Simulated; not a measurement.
# K2Sb2Al2O7, PBE: a self-consistent calculation at fixed positions

Program: an electronic-structure code (development build), plane waves with its own PAW datasets. The cell is strained, with displaced atoms. It was generated, and needn't be a real material.

## Input

Lengths are in Å, energies in eV and positions fractional. Keys for the starting density, mixing and convergence are left out.

```yaml
crystal:
  lattice:
    - [5.825735, -0.162089, -0.01478]
    - [-3.053241, 4.850977, -0.071781]
    - [-0.021111, -0.130576, 8.098103]
  atoms:
    - { symbol: K, position: [0.335402, 0.666403, 0.589152] }
    - { symbol: K, position: [0.667344, 0.339401, 0.406994] }
    - { symbol: Sb, position: [0.333637, 0.66543, 0.153393] }
    - { symbol: Sb, position: [0.662029, 0.325963, 0.846345] }
    - { symbol: Al, position: [0.997382, 0.002193, 0.209619] }
    - { symbol: Al, position: [0.003052, 0.000294, 0.791409] }
    - { symbol: O, position: [0.168194, 0.823995, 0.284733] }
    - { symbol: O, position: [0.175542, 0.338541, 0.287948] }
    - { symbol: O, position: [0.66675, 0.829418, 0.289853] }
    - { symbol: O, position: [0.83157, 0.170393, 0.714309] }
    - { symbol: O, position: [0.338881, 0.171861, 0.711109] }
    - { symbol: O, position: [0.840168, 0.66716, 0.709853] }
    - { symbol: O, position: [0.99816, 0.999248, 0.999448] }
kpoints:
  mp_grid: { grid: [4, 4, 3], shift: [0.0, 0.5, 0.5] }
magnetization:
  spin_polarized: false
scf:
  occupations: { method: fermi_dirac }
  lower_state_search: "off"
hamiltonian:
  pseudopotentials: { kind: paw }
  xc: pbe
basis:
  ecutwfc: 420
```

## Result

- Free energy: -21101.5004 eV per cell, -1623.1923 eV per atom (its zero depends on the PAW datasets)
- Energy extrapolated to zero smearing: -21101.5004 eV per cell
- Valence electrons: 96
- k-points at the start of the run: 24
- Spin: not polarised

Electrons near each atom are the smooth valence density's integral over a sphere (radii in Å: K 1.40, Sb 1.40, Al 1.40, O 0.95). The spheres may overlap, only waves up to 11 Å⁻¹ are summed, and the values aren't ionic charges.

| Atom | Electrons |
|---|---|
| K 1 | 7.83 |
| K 2 | 7.83 |
| Sb 3 | 13.59 |
| Sb 4 | 13.56 |
| Al 5 | 4.55 |
| Al 6 | 4.60 |
| O 7 | 5.74 |
| O 8 | 5.83 |
| O 9 | 5.80 |
| O 10 | 5.74 |
| O 11 | 5.82 |
| O 12 | 5.80 |
| O 13 | 5.86 |

Long-wave Fourier components of the smooth valence density, as the integral over the cell of the density times exp(-iG·r), in electrons:

| h k l | d, Å | Re | Im |
|---|---|---|---|
| 0 0 1 | 8.095 | 0.66 | -0.14 |
| 1 -1 0 | 5.097 | -4.90 | 0.00 |
| 1 0 0 | 4.843 | -5.24 | -0.19 |
| 0 1 0 | 4.762 | -5.22 | 0.03 |
| 1 -1 1 | 4.336 | 22.4 | -0.29 |
| 1 -1 -1 | 4.290 | -15.2 | 0.61 |
| 1 0 -1 | 4.197 | 22.4 | -0.19 |
| 0 1 -1 | 4.165 | -14.5 | -1.30 |
| 1 0 1 | 4.116 | -14.4 | 0.00 |
| 0 0 2 | 4.047 | -26.5 | 0.03 |
| 0 1 1 | 4.047 | 23.2 | 0.48 |
| 1 -1 2 | 3.188 | 20.2 | 0.28 |
| 1 -1 -2 | 3.151 | -17.9 | 0.31 |
| 1 0 -2 | 3.140 | 20.2 | 0.47 |

This state isn't known to be the ground state.
